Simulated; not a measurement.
# Ag2Sn2Dy2, r2SCAN: a self-consistent calculation at fixed positions

Program: an electronic-structure code (development build), plane waves with its own PAW datasets. The cell matches entry 7209333 of the Crystallography Open Database, at 0.994 times its volume per atom.

## Input

Lengths are in Å, energies in eV and positions fractional. Keys for the starting density, mixing and convergence are left out.

```yaml
crystal:
  lattice:
    - [4.673274, 0.0, 0.0]
    - [-2.336637, 4.047177, 0.0]
    - [0.0, 0.0, 7.328747]
  atoms:
    - { symbol: Ag, position: [0.6667, 0.3333, 0.30797] }
    - { symbol: Ag, position: [0.3334, 0.6667, 0.80797] }
    - { symbol: Sn, position: [0.6667, 0.3333, 0.72] }
    - { symbol: Sn, position: [0.3334, 0.6667, 0.22] }
    - { symbol: Dy, position: [0.0, 0.0, 0.0] }
    - { symbol: Dy, position: [0.0, 0.0, 0.5] }
kpoints:
  mp_grid: { grid: [5, 5, 3], shift: [0.0, 0.0, 0.5] }
magnetization:
  spin_polarized: false
scf:
  occupations: { method: cold, width: 0.1529 }
hamiltonian:
  pseudopotentials: { kind: paw }
  xc: r2scan
basis:
  ecutwfc: 500
```

## Result

- Free energy: -48515.4273 eV per cell, -8085.9045 eV per atom (its zero depends on the PAW datasets)
- Energy extrapolated to zero smearing: -48515.3635 eV per cell
- Valence electrons: 106
- k-points at the start of the run: 24
- Spin: not polarised

Electrons near each atom are the smooth valence density's integral over a sphere (radii in Å: Ag 1.40, Sn 1.40, Dy 1.40). The spheres may overlap, only waves up to 11 Å⁻¹ are summed, and the values aren't ionic charges.

| Atom | Electrons |
|---|---|
| Ag 1 | 18.23 |
| Ag 2 | 18.23 |
| Sn 3 | 12.44 |
| Sn 4 | 12.44 |
| Dy 5 | 17.82 |
| Dy 6 | 17.82 |

Long-wave Fourier components of the smooth valence density, as its integral over the cell times exp(-iG·r), in electrons:

| h k l | d, Å | Re | Im |
|---|---|---|---|
| 0 1 0 | 4.047 | 4.82 | 0.00 |
| 1 0 0 | 4.047 | 4.81 | 0.01 |
| 1 -1 0 | 4.047 | 4.81 | 0.01 |
| 0 0 2 | 3.664 | -10.6 | 12.0 |
| 0 1 1 | 3.543 | -6.87 | 11.7 |
| 0 1 -1 | 3.543 | 6.87 | 11.7 |
| 1 0 1 | 3.543 | 6.87 | -11.7 |
| 1 0 -1 | 3.543 | -6.87 | -11.7 |
| 1 -1 1 | 3.543 | -6.87 | 11.7 |
| 1 -1 -1 | 3.543 | 6.87 | 11.7 |
| 0 1 2 | 2.716 | 39.0 | -5.00 |
| 0 1 -2 | 2.716 | 39.0 | 5.00 |
| 1 0 2 | 2.716 | 39.0 | -5.01 |
| 1 0 -2 | 2.716 | 39.0 | 5.00 |

This state isn't known to be the ground state.
